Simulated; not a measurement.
# S4In4Mg4, PBE: a self-consistent calculation at fixed positions

Program: an electronic-structure code (development build), plane waves with its own PAW datasets. The cell is a known structure type with other elements put in, then strained and with its atoms displaced. It was generated, and needn't be a real material.

## Input

Lengths are in Å, energies in eV and positions fractional. Keys for the starting density, mixing and convergence are left out.

```yaml
crystal:
  lattice:
    - [7.530283, -0.074237, -0.016515]
    - [-0.044549, 4.559621, -0.018657]
    - [-0.017874, -0.03365, 8.310009]
  atoms:
    - { symbol: S, position: [0.034348, 0.279716, 0.687305] }
    - { symbol: S, position: [0.455487, 0.7542, 0.228569] }
    - { symbol: S, position: [0.523485, 0.227779, 0.795022] }
    - { symbol: S, position: [0.011028, 0.771202, 0.310342] }
    - { symbol: In, position: [0.24145, 0.168532, 0.406612] }
    - { symbol: In, position: [0.246144, 0.736468, 0.877077] }
    - { symbol: In, position: [0.747306, 0.349274, 0.066671] }
    - { symbol: In, position: [0.734214, 0.758441, 0.573816] }
    - { symbol: Mg, position: [0.156383, 0.299964, 0.051091] }
    - { symbol: Mg, position: [0.371395, 0.699776, 0.563188] }
    - { symbol: Mg, position: [0.693563, 0.249678, 0.367374] }
    - { symbol: Mg, position: [0.890531, 0.76687, 0.974076] }
kpoints:
  mp_grid: { grid: [3, 4, 2], shift: [0.0, 0.0, 0.5] }
magnetization:
  spin_polarized: false
scf:
  occupations: { method: fermi_dirac }
  lower_state_search: "off"
hamiltonian:
  pseudopotentials: { kind: paw }
  xc: pbe
basis:
  ecutwfc: 420
```

## Result

- Free energy: -33693.5313 eV per cell, -2807.7943 eV per atom (its zero depends on the PAW datasets)
- Energy extrapolated to zero smearing: -33693.4333 eV per cell
- Valence electrons: 116
- k-points at the start of the run: 12
- Spin: not polarised

Electrons near each atom are the smooth valence density's integral over a sphere (radii in Å: S 1.32, In 1.40, Mg 1.40). The spheres may overlap, only waves up to 11 Å⁻¹ are summed, and the values aren't ionic charges.

| Atom | Electrons |
|---|---|
| S 1 | 5.08 |
| S 2 | 5.10 |
| S 3 | 5.06 |
| S 4 | 5.16 |
| In 5 | 11.44 |
| In 6 | 11.45 |
| In 7 | 11.56 |
| In 8 | 11.35 |
| Mg 9 | 8.86 |
| Mg 10 | 8.89 |
| Mg 11 | 8.85 |
| Mg 12 | 9.09 |

Long-wave Fourier components of the smooth valence density, as its integral over the cell times exp(-iG·r), in electrons:

| h k l | d, Å | Re | Im |
|---|---|---|---|
| 0 0 1 | 8.310 | 0.21 | -2.72 |
| 1 0 0 | 7.529 | 2.36 | -2.04 |
| 1 0 -1 | 5.592 | 8.65 | 2.15 |
| 1 0 1 | 5.567 | 18.9 | -0.15 |
| 0 1 0 | 4.559 | -5.06 | 3.12 |
| 0 0 2 | 4.155 | 21.9 | 4.56 |
| 0 1 -1 | 4.011 | 7.09 | -1.79 |
| 0 1 1 | 3.983 | -24.6 | -4.64 |
| 1 -1 0 | 3.934 | -1.81 | -2.77 |
| 1 1 0 | 3.866 | 2.53 | -5.40 |
| 2 0 0 | 3.765 | -29.7 | -1.46 |
| 1 0 -2 | 3.645 | -6.63 | 2.66 |
| 1 0 2 | 3.631 | 19.4 | 4.49 |
| 1 -1 1 | 3.562 | -16.2 | -7.29 |

This state isn't known to be the ground state.
